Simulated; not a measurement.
# GaRe3P, a composed functional: a self-consistent calculation at fixed positions

Program: an electronic-structure code (development build), plane waves with its own PAW datasets. The cell is a known structure type with other elements put in, then strained and with its atoms displaced. It was generated, and needn't be a real material.

## Input

Lengths are in Å, energies in eV and positions fractional. Keys for the starting density, mixing and convergence are left out.

```yaml
crystal:
  lattice:
    - [4.232224, -0.006357, 0.045789]
    - [-0.006357, 4.284705, -0.03391]
    - [0.045789, -0.03391, 4.174483]
  atoms:
    - { symbol: Ga, position: [0.012993, 0.999326, 0.00752] }
    - { symbol: Re, position: [0.000447, 0.488257, 0.489664] }
    - { symbol: Re, position: [0.498391, 0.013231, 0.493432] }
    - { symbol: Re, position: [0.496567, 0.50986, 0.000991] }
    - { symbol: P, position: [0.493077, 0.49359, 0.495752] }
kpoints:
  mp_grid: { grid: [4, 4, 4], shift: [0.5, 0.5, 0.0] }
magnetization:
  spin_polarized: false
scf:
  occupations: { method: fermi_dirac }
  lower_state_search: "off"
hamiltonian:
  pseudopotentials: { kind: paw }
  xc: { exchange: { slater: 0.57, rpbe: 0.43 }, correlation: pbe }
basis:
  ecutwfc: 420
```

## Result

- Free energy: -36475.7194 eV per cell, -7295.1439 eV per atom (its zero depends on the PAW datasets)
- Energy extrapolated to zero smearing: -36475.6578 eV per cell
- Valence electrons: 63
- k-points at the start of the run: 32
- Spin: not polarised

Electrons near each atom are the smooth valence density's integral over a sphere (radii in Å: Ga 1.40, Re 1.40, P 1.39). The spheres may overlap, only waves up to 11 Å⁻¹ are summed, and the values aren't ionic charges.

| Atom | Electrons |
|---|---|
| Ga 1 | 11.93 |
| Re 2 | 14.08 |
| Re 3 | 14.03 |
| Re 4 | 14.15 |
| P 5 | 8.00 |

Long-wave Fourier components of the smooth valence density, as its integral over the cell times exp(-iG·r), in electrons:

| h k l | d, Å | Re | Im |
|---|---|---|---|
| 0 1 0 | 4.284 | -3.46 | -1.16 |
| 1 0 0 | 4.231 | -3.43 | -1.38 |
| 0 0 1 | 4.173 | -3.28 | -1.81 |
| 1 -1 0 | 3.015 | 2.66 | -0.23 |
| 0 1 -1 | 3.014 | 2.72 | 2.09 |
| 1 1 0 | 3.006 | 2.66 | -0.83 |
| 1 0 1 | 3.004 | 2.58 | -1.24 |
| 0 1 1 | 2.966 | 2.59 | 1.82 |
| 1 0 -1 | 2.939 | 2.67 | -0.21 |
| 1 -1 1 | 2.475 | 26.1 | 0.19 |
| 1 1 1 | 2.444 | 25.7 | -0.79 |
| 1 1 -1 | 2.434 | 25.7 | -1.22 |
| 1 -1 -1 | 2.413 | 25.4 | -0.26 |
| 0 2 0 | 2.142 | 23.2 | -0.61 |

This state isn't known to be the ground state.
